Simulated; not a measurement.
# Nd2Cu2Si2, PBE: a self-consistent calculation at fixed positions

Program: an electronic-structure code (development build), plane waves with its own PAW datasets. The cell matches entry 1542215 of the Crystallography Open Database, at 1.028 times its volume per atom.

## Input

Lengths are in Å, energies in eV and positions fractional. Keys for the starting density, mixing and convergence are left out.

```yaml
crystal:
  lattice:
    - [4.248588, 0.0, 0.0]
    - [-2.124294, 3.679388, 0.0]
    - [0.0, 0.0, 7.893694]
  atoms:
    - { symbol: Nd, position: [0.0, 0.0, 0.0] }
    - { symbol: Nd, position: [0.0, 0.0, 0.5] }
    - { symbol: Cu, position: [0.3333, 0.6667, 0.25] }
    - { symbol: Cu, position: [0.6666, 0.3333, 0.75] }
    - { symbol: Si, position: [0.3333, 0.6667, 0.75] }
    - { symbol: Si, position: [0.6666, 0.3333, 0.25] }
kpoints:
  mp_grid: { grid: [5, 5, 3], shift: [0.0, 0.0, 0.0] }
magnetization:
  spin_polarized: false
scf:
  occupations: { method: fermi_dirac }
  lower_state_search: "off"
hamiltonian:
  pseudopotentials: { kind: paw }
  xc: pbe
basis:
  ecutwfc: 420
```

## Result

- Free energy: -29184.2837 eV per cell, -4864.0473 eV per atom (its zero depends on the PAW datasets)
- Energy extrapolated to zero smearing: -29183.6569 eV per cell
- Valence electrons: 74
- k-points at the start of the run: 18
- Spin: not polarised

Electrons near each atom are the smooth valence density's integral over a sphere (radii in Å: Nd 1.40, Cu 1.40, Si 1.40). The spheres may overlap, only waves up to 11 Å⁻¹ are summed, and the values aren't ionic charges.

| Atom | Electrons |
|---|---|
| Nd 1 | 11.53 |
| Nd 2 | 11.53 |
| Cu 3 | 18.62 |
| Cu 4 | 18.62 |
| Si 5 | 3.40 |
| Si 6 | 3.40 |

Long-wave Fourier components of the smooth valence density, as its integral over the cell times exp(-iG·r), in electrons:

| h k l | d, Å | Re | Im |
|---|---|---|---|
| 0 0 2 | 3.947 | -18.8 | 0.00 |
| 0 1 0 | 3.679 | -1.26 | 0.00 |
| 1 0 0 | 3.679 | -1.27 | -0.01 |
| 1 -1 0 | 3.679 | -1.27 | -0.01 |
| 0 1 1 | 3.335 | 23.9 | 0.00 |
| 0 1 -1 | 3.335 | -23.9 | 0.00 |
| 1 0 1 | 3.335 | -23.8 | -0.01 |
| 1 0 -1 | 3.335 | 23.8 | 0.01 |
| 1 -1 1 | 3.335 | 23.8 | 0.01 |
| 1 -1 -1 | 3.335 | -23.8 | -0.01 |
| 0 1 2 | 2.691 | 25.7 | 0.00 |
| 0 1 -2 | 2.691 | 25.7 | 0.00 |
| 1 0 2 | 2.691 | 25.7 | 0.00 |
| 1 0 -2 | 2.691 | 25.7 | 0.00 |

This state isn't known to be the ground state.
